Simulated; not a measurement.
# O2Br2Bi2, a composed functional: a self-consistent calculation at fixed positions

Program: an electronic-structure code (development build), plane waves with its own PAW datasets. The cell is strained, with displaced atoms. It was generated, and needn't be a real material.

## Input

Lengths are in Å, energies in eV and positions fractional. Keys for the starting density, mixing and convergence are left out.

```yaml
crystal:
  lattice:
    - [3.946501, 0.00372, 0.021245]
    - [0.00372, 3.958078, -0.016723]
    - [0.043822, -0.034494, 8.218727]
  atoms:
    - { symbol: O, position: [0.001547, 0.984197, 0.00623] }
    - { symbol: O, position: [0.51133, 0.514807, 0.997888] }
    - { symbol: Br, position: [0.005361, 0.490268, 0.649888] }
    - { symbol: Br, position: [0.486109, 0.002986, 0.359366] }
    - { symbol: Bi, position: [0.015979, 0.492302, 0.144555] }
    - { symbol: Bi, position: [0.499744, 0.985467, 0.851887] }
kpoints:
  mp_grid: { grid: [3, 3, 2], shift: [0, 0, 0] }
magnetization:
  spin_polarized: false
scf:
  occupations: { method: cold, width: 0.1496 }
hamiltonian:
  pseudopotentials: { kind: paw }
  xc: { preset: r2scan0, exx: 0.334 }
basis:
  ecutwfc: 500
```

## Result

The hybrid ran on the mesh above. Its free energy and density were then corrected to a 5×5×3 mesh, by adding the change that an r2SCAN run showed between the two meshes.

- Free energy: -31537.2319 eV per cell, -5256.2053 eV per atom (its zero depends on the PAW datasets)
- Valence electrons: 56
- k-points at the start of the run: 10
- Spin: not polarised

Electrons near each atom are the smooth valence density's integral over a sphere (radii in Å: O 0.95, Br 1.40, Bi 1.40). The spheres may overlap, only waves up to 11 Å⁻¹ are summed, and the values aren't ionic charges.

| Atom | Electrons |
|---|---|
| O 1 | 5.74 |
| O 2 | 5.74 |
| Br 3 | 6.09 |
| Br 4 | 6.08 |
| Bi 5 | 12.53 |
| Bi 6 | 12.51 |

Long-wave Fourier components of the smooth valence density, as its integral over the cell times exp(-iG·r), in electrons:

| h k l | d, Å | Re | Im |
|---|---|---|---|
| 0 0 1 | 8.218 | 20.1 | 0.23 |
| 0 0 2 | 4.109 | 2.74 | -0.23 |
| 0 1 0 | 3.958 | -0.02 | 1.07 |
| 1 0 0 | 3.946 | -0.03 | -1.19 |
| 0 1 -1 | 3.578 | 0.49 | -6.84 |
| 1 0 1 | 3.572 | -0.55 | -8.70 |
| 0 1 1 | 3.554 | -1.22 | 9.52 |
| 1 0 -1 | 3.543 | 1.18 | 8.72 |
| 0 1 -2 | 2.863 | 1.03 | -18.1 |
| 1 0 2 | 2.862 | -0.55 | -19.2 |
| 0 1 2 | 2.839 | -1.08 | 19.5 |
| 1 0 -2 | 2.831 | 0.60 | 20.0 |
| 1 1 0 | 2.797 | -10.8 | -0.85 |
| 1 -1 0 | 2.792 | -10.6 | 1.30 |

This state isn't known to be the ground state.
